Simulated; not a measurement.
# CsHf2Sb2, a composed functional: a self-consistent calculation at fixed positions

Program: an electronic-structure code (development build), plane waves with its own PAW datasets. The cell is a known structure type with other elements put in, then strained and with its atoms displaced. It was generated, and needn't be a real material.

## Input

Lengths are in Å, energies in eV and positions fractional. Keys for the starting density, mixing and convergence are left out.

```yaml
crystal:
  lattice:
    - [0.052798, 4.198652, 0.10229]
    - [4.146923, 0.052798, -0.087543]
    - [2.259298, 1.93943, -7.533657]
  atoms:
    - { symbol: Cs, position: [0.03169, 0.018198, 0.980956] }
    - { symbol: Hf, position: [0.70974, 0.242217, 0.536122] }
    - { symbol: Hf, position: [0.259488, 0.734314, 0.536504] }
    - { symbol: Sb, position: [0.359303, 0.331763, 0.289799] }
    - { symbol: Sb, position: [0.666777, 0.629329, 0.721894] }
kpoints:
  mp_grid: { grid: [3, 3, 1], shift: [0, 0, 0] }
magnetization:
  spin_polarized: false
scf:
  occupations: { method: fermi_dirac, width: 0.0138 }
hamiltonian:
  pseudopotentials: { kind: paw }
  xc:
    exchange: pbe
    correlation: pbe
    exx: { coeff: 0.205, omega: 0.139 }
basis:
  ecutwfc: 420
```

## Result

The hybrid ran on the mesh above. Its free energy and density were then corrected to a 5×5×3 mesh, by adding the change that a PBE run showed between the two meshes.

- Free energy: -50091.6156 eV per cell, -10018.3231 eV per atom (its zero depends on the PAW datasets)
- Valence electrons: 91
- k-points at the start of the run: 5
- Spin: not polarised

Electrons near each atom are the smooth valence density's integral over a sphere (radii in Å: Cs 1.40, Hf 1.40, Sb 1.40). The spheres may overlap, only waves up to 11 Å⁻¹ are summed, and the values aren't ionic charges.

| Atom | Electrons |
|---|---|
| Cs 1 | 6.76 |
| Hf 2 | 24.49 |
| Hf 3 | 24.49 |
| Sb 4 | 13.44 |
| Sb 5 | 13.92 |

Long-wave Fourier components of the smooth valence density, as its integral over the cell times exp(-iG·r), in electrons:

| h k l | d, Å | Re | Im |
|---|---|---|---|
| 0 0 1 | 7.529 | -45.5 | 12.0 |
| 1 0 0 | 4.093 | -14.2 | -0.55 |
| 0 1 1 | 4.040 | -8.72 | -1.36 |
| 1 0 1 | 3.989 | -3.76 | 0.54 |
| 0 1 0 | 3.951 | -9.16 | -2.14 |
| 0 0 2 | 3.764 | 20.6 | -15.1 |
| 1 0 -1 | 3.300 | 26.7 | -0.10 |
| 0 1 2 | 3.265 | 19.4 | 1.58 |
| 1 0 2 | 3.142 | 13.6 | -0.37 |
| 0 1 -1 | 3.130 | 20.6 | 2.24 |
| 1 1 1 | 2.988 | -13.6 | 1.49 |
| 1 -1 0 | 2.909 | -13.6 | -4.53 |
| 1 1 0 | 2.781 | 29.2 | 4.51 |
| 1 -1 -1 | 2.774 | 29.8 | 8.23 |

This state isn't known to be the ground state.
